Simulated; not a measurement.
# SrZn, r2SCAN: a self-consistent calculation at fixed positions

Program: an electronic-structure code (development build), plane waves with its own PAW datasets. The cell is a slab in vacuum. It was generated, and needn't be a real material.

## Input

Lengths are in Å, energies in eV and positions fractional. Keys for the starting density, mixing and convergence are left out.

```yaml
crystal:
  lattice:
    - [3.659541, 0.0, 0.0]
    - [-0.143582, -5.465048, 0.0]
    - [0.0, 0.0, 17.03902886]
  atoms:
    - { symbol: Sr, position: [0.496556, 0.224129, 0.49885472] }
    - { symbol: Zn, position: [0.96154, 0.758836, 0.50114528] }
kpoints:
  mp_grid: { grid: [5, 4, 1], shift: [0.0, 0.0, 0.0] }
magnetization:
  spin_polarized: false
scf:
  occupations: { method: gaussian, width: 0.0106 }
  lower_state_search: "off"
hamiltonian:
  pseudopotentials: { kind: paw }
  xc: r2scan
efield:
  axis: 3
  dipole_correction: true
basis:
  ecutwfc: 500
```

## Result

- Free energy: -6879.2965 eV per cell, -3439.6482 eV per atom (its zero depends on the PAW datasets)
- Energy extrapolated to zero smearing: -6879.2962 eV per cell
- Valence electrons: 22
- k-points at the start of the run: 11
- Spin: not polarised

Electrons near each atom are the smooth valence density's integral over a sphere (radii in Å: Sr 1.40, Zn 1.40). The spheres may overlap, only waves up to 11 Å⁻¹ are summed, and the values aren't ionic charges.

| Atom | Electrons |
|---|---|
| Sr 1 | 8.01 |
| Zn 2 | 11.01 |

Long-wave Fourier components of the smooth valence density, as its integral over the cell times exp(-iG·r), in electrons:

| h k l | d, Å | Re | Im |
|---|---|---|---|
| 0 0 1 | 17.039 | -21.5 | 0.02 |
| 0 0 2 | 8.520 | 20.2 | -0.04 |
| 0 0 3 | 5.680 | -18.5 | 0.07 |
| 0 1 0 | 5.465 | 1.78 | 3.54 |
| 0 1 1 | 5.204 | -1.87 | -3.54 |
| 0 1 -1 | 5.204 | -1.62 | -3.54 |
| 0 1 2 | 4.600 | 1.90 | 3.55 |
| 0 1 -2 | 4.600 | 1.43 | 3.54 |
| 0 0 4 | 4.260 | 16.5 | -0.10 |
| 0 1 3 | 3.938 | -1.87 | -3.58 |
| 0 1 -3 | 3.938 | -1.21 | -3.57 |
| 1 0 0 | 3.658 | 3.57 | 2.11 |
| 1 0 1 | 3.577 | -3.59 | -1.99 |
| 1 0 -1 | 3.577 | -3.55 | -2.19 |

This state isn't known to be the ground state.
